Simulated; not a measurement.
# GaAu, a composed functional: a self-consistent calculation at fixed positions

Program: an electronic-structure code (development build), plane waves with its own PAW datasets. The cell is a known structure type with other elements put in, then strained and with its atoms displaced. It was generated, and needn't be a real material.

## Input

Lengths are in Å, energies in eV and positions fractional. Keys for the starting density, mixing and convergence are left out.

```yaml
crystal:
  lattice:
    - [0.103077, 2.681373, 2.730921]
    - [2.75045, 0.074037, 2.759961]
    - [2.781051, 2.741013, 0.043437]
  atoms:
    - { symbol: Ga, position: [0.085019, 0.973315, 0.973097] }
    - { symbol: Au, position: [0.328121, 0.23875, 0.244729] }
kpoints:
  mp_grid: { grid: [6, 6, 6], shift: [0.0, 0.0, 0.5] }
magnetization:
  spin_polarized: false
scf:
  occupations: { method: fermi_dirac }
  lower_state_search: "off"
hamiltonian:
  pseudopotentials: { kind: paw }
  xc: { exchange: rpbe, correlation: pbe }
basis:
  ecutwfc: 420
```

## Result

- Free energy: -16951.1366 eV per cell, -8475.5683 eV per atom (its zero depends on the PAW datasets)
- Energy extrapolated to zero smearing: -16951.1235 eV per cell
- Valence electrons: 32
- k-points at the start of the run: 108
- Spin: not polarised

Electrons near each atom are the smooth valence density's integral over a sphere (radii in Å: Ga 1.40, Au 1.40). The spheres may overlap, only waves up to 11 Å⁻¹ are summed, and the values aren't ionic charges.

| Atom | Electrons |
|---|---|
| Ga 1 | 12.74 |
| Au 2 | 18.19 |

Long-wave Fourier components of the smooth valence density, as its integral over the cell times exp(-iG·r), in electrons:

| h k l | d, Å | Re | Im |
|---|---|---|---|
| 1 1 1 | 3.207 | 13.9 | 9.59 |
| 0 0 1 | 3.140 | 9.51 | -10.6 |
| 0 1 0 | 3.091 | 9.88 | -10.4 |
| 1 0 0 | 3.048 | 2.25 | -15.1 |
| 1 1 0 | 2.723 | -1.70 | 1.29 |
| 0 1 1 | 2.711 | -2.47 | 1.74 |
| 1 0 1 | 2.672 | -1.43 | 1.60 |
| 1 1 2 | 1.952 | 13.1 | -2.53 |
| 1 2 1 | 1.947 | 13.2 | -2.29 |
| 2 1 1 | 1.911 | 9.14 | -9.48 |
| 0 1 -1 | 1.903 | 13.1 | 0.23 |
| 1 0 -1 | 1.896 | 10.6 | -7.50 |
| 1 -1 0 | 1.857 | 10.2 | -7.50 |
| 1 2 2 | 1.669 | 4.49 | -3.85 |

This state isn't known to be the ground state.
